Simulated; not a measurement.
# Ba4Cu2Br2O3, PBE: a self-consistent calculation at fixed positions

Program: an electronic-structure code (development build), plane waves with its own PAW datasets. The cell is a crystal's, with a point defect. It was generated, and needn't be a real material.

## Input

Lengths are in Å, energies in eV and positions fractional. Keys for the starting density, mixing and convergence are left out.

```yaml
crystal:
  lattice:
    - [6.353747, 3.625389, -0.061395]
    - [-2.096504, 3.588304, 0.021604]
    - [-2.202264, 1.192179, 9.961942]
  atoms:
    - { symbol: Ba, position: [0.374025, 0.883753, 0.240855] }
    - { symbol: Ba, position: [0.873529, 0.369982, 0.241691] }
    - { symbol: Ba, position: [0.124312, 0.620651, 0.758197] }
    - { symbol: Ba, position: [0.629341, 0.118772, 0.758638] }
    - { symbol: Cu, position: [0.251813, 0.252596, 0.501447] }
    - { symbol: Cu, position: [0.754337, 0.747813, 0.500652] }
    - { symbol: Br, position: [0.998565, 0.011173, 0.997396] }
    - { symbol: Br, position: [0.498722, 0.49502, 0.000845] }
    - { symbol: O, position: [0.724148, 0.837174, 0.317899] }
    - { symbol: O, position: [0.279869, 0.158279, 0.682528] }
    - { symbol: O, position: [0.78062, 0.652095, 0.681894] }
kpoints:
  mp_grid: { grid: [3, 5, 2], shift: [0.0, 0.5, 0.0] }
magnetization:
  spin_polarized: false
scf:
  occupations: { method: fermi_dirac }
  lower_state_search: "off"
hamiltonian:
  pseudopotentials: { kind: paw }
  xc: pbe
basis:
  ecutwfc: 420
```

## Result

- Free energy: -44329.3036 eV per cell, -4029.9367 eV per atom (its zero depends on the PAW datasets)
- Energy extrapolated to zero smearing: -44329.2983 eV per cell
- Valence electrons: 110
- k-points at the start of the run: 16
- Spin: not polarised

Electrons near each atom are the smooth valence density's integral over a sphere (radii in Å: Ba 1.40, Cu 1.40, Br 1.40, O 0.95). The spheres may overlap, only waves up to 11 Å⁻¹ are summed, and the values aren't ionic charges.

| Atom | Electrons |
|---|---|
| Ba 1 | 7.36 |
| Ba 2 | 7.40 |
| Ba 3 | 7.42 |
| Ba 4 | 7.42 |
| Cu 5 | 18.68 |
| Cu 6 | 19.13 |
| Br 7 | 6.13 |
| Br 8 | 6.12 |
| O 9 | 5.67 |
| O 10 | 5.67 |
| O 11 | 5.68 |

Long-wave Fourier components of the smooth valence density, as its integral over the cell times exp(-iG·r), in electrons:

| h k l | d, Å | Re | Im |
|---|---|---|---|
| 0 0 1 | 9.940 | -29.5 | 5.74 |
| 1 0 0 | 7.245 | -0.46 | 5.79 |
| 1 0 -1 | 6.282 | -5.05 | -3.36 |
| 1 0 1 | 5.505 | 5.03 | -1.01 |
| 0 0 2 | 4.970 | 7.85 | -4.32 |
| 1 0 -2 | 4.390 | 4.66 | -3.29 |
| 0 1 1 | 4.076 | 3.33 | -4.95 |
| 0 1 0 | 4.059 | 2.37 | 3.48 |
| 1 0 2 | 3.858 | -3.11 | -3.93 |
| 2 0 0 | 3.623 | -38.3 | 3.39 |
| 1 -1 -1 | 3.610 | -38.2 | -0.76 |
| 1 1 0 | 3.571 | -37.9 | -1.39 |
| 2 0 -1 | 3.565 | 31.4 | 2.42 |
| 0 1 2 | 3.537 | -5.61 | -0.68 |

This state isn't known to be the ground state.
